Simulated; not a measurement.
# Na2PtI6, a composed functional: a self-consistent calculation at fixed positions

Program: an electronic-structure code (development build), plane waves with its own PAW datasets. The cell is a slab in vacuum. It was generated, and needn't be a real material.

## Input

Lengths are in Å, energies in eV and positions fractional. Keys for the starting density, mixing and convergence are left out.

```yaml
crystal:
  lattice:
    - [7.399403, 0.0, 0.0]
    - [3.778122, -6.634188, 0.0]
    - [0.0, 0.0, 18.413328]
  atoms:
    - { symbol: Na, position: [0.311014, 0.288816, 0.040677] }
    - { symbol: Na, position: [0.950392, 0.947587, 0.208849] }
    - { symbol: Pt, position: [0.27482, 0.276754, 0.296589] }
    - { symbol: I, position: [0.800955, 0.275302, 0.041482] }
    - { symbol: I, position: [0.453864, 0.436987, 0.217133] }
    - { symbol: I, position: [0.452141, 0.954978, 0.214365] }
    - { symbol: I, position: [0.802166, 0.792766, 0.041849] }
    - { symbol: I, position: [0.279436, 0.793775, 0.037295] }
    - { symbol: I, position: [0.968487, 0.44375, 0.215858] }
kpoints:
  mp_grid: { grid: [3, 3, 1], shift: [0.0, 0.0, 0.0] }
magnetization:
  spin_polarized: false
scf:
  occupations: { method: gaussian, width: 0.0186 }
  lower_state_search: "off"
hamiltonian:
  pseudopotentials: { kind: paw }
  xc: { exchange: { slater: 0.5, pbe: 0.5 }, correlation: pbe }
basis:
  ecutwfc: 420
```

## Result

- Free energy: -59703.6443 eV per cell, -6633.7383 eV per atom (its zero depends on the PAW datasets)
- Energy extrapolated to zero smearing: -59703.6428 eV per cell
- Valence electrons: 138
- k-points at the start of the run: 5
- Spin: not polarised

Electrons near each atom are the smooth valence density's integral over a sphere (radii in Å: Na 1.40, Pt 1.40, I 1.40). The spheres may overlap, only waves up to 11 Å⁻¹ are summed, and the values aren't ionic charges.

| Atom | Electrons |
|---|---|
| Na 1 | 8.05 |
| Na 2 | 8.05 |
| Pt 3 | 16.93 |
| I 4 | 14.95 |
| I 5 | 15.02 |
| I 6 | 15.03 |
| I 7 | 14.95 |
| I 8 | 14.94 |
| I 9 | 15.09 |

Long-wave Fourier components of the smooth valence density, as its integral over the cell times exp(-iG·r), in electrons:

| h k l | d, Å | Re | Im |
|---|---|---|---|
| 0 0 1 | 18.413 | 65.1 | -89.3 |
| 0 0 2 | 9.207 | -15.7 | -42.1 |
| 0 1 0 | 6.634 | -4.87 | -13.6 |
| 1 1 0 | 6.495 | -14.4 | 2.77 |
| 1 0 0 | 6.430 | -5.04 | -12.7 |
| 0 1 1 | 6.241 | -14.0 | 17.4 |
| 0 1 -1 | 6.241 | 21.5 | 2.40 |
| 0 0 3 | 6.138 | 17.8 | 15.1 |
| 1 1 1 | 6.125 | 13.6 | 17.5 |
| 1 1 -1 | 6.125 | 7.33 | -21.8 |
| 1 0 1 | 6.070 | -12.8 | 17.2 |
| 1 0 -1 | 6.070 | 19.4 | 2.25 |
| 0 1 2 | 5.382 | 19.9 | 19.7 |
| 0 1 -2 | 5.382 | 1.45 | 23.4 |

This state isn't known to be the ground state.
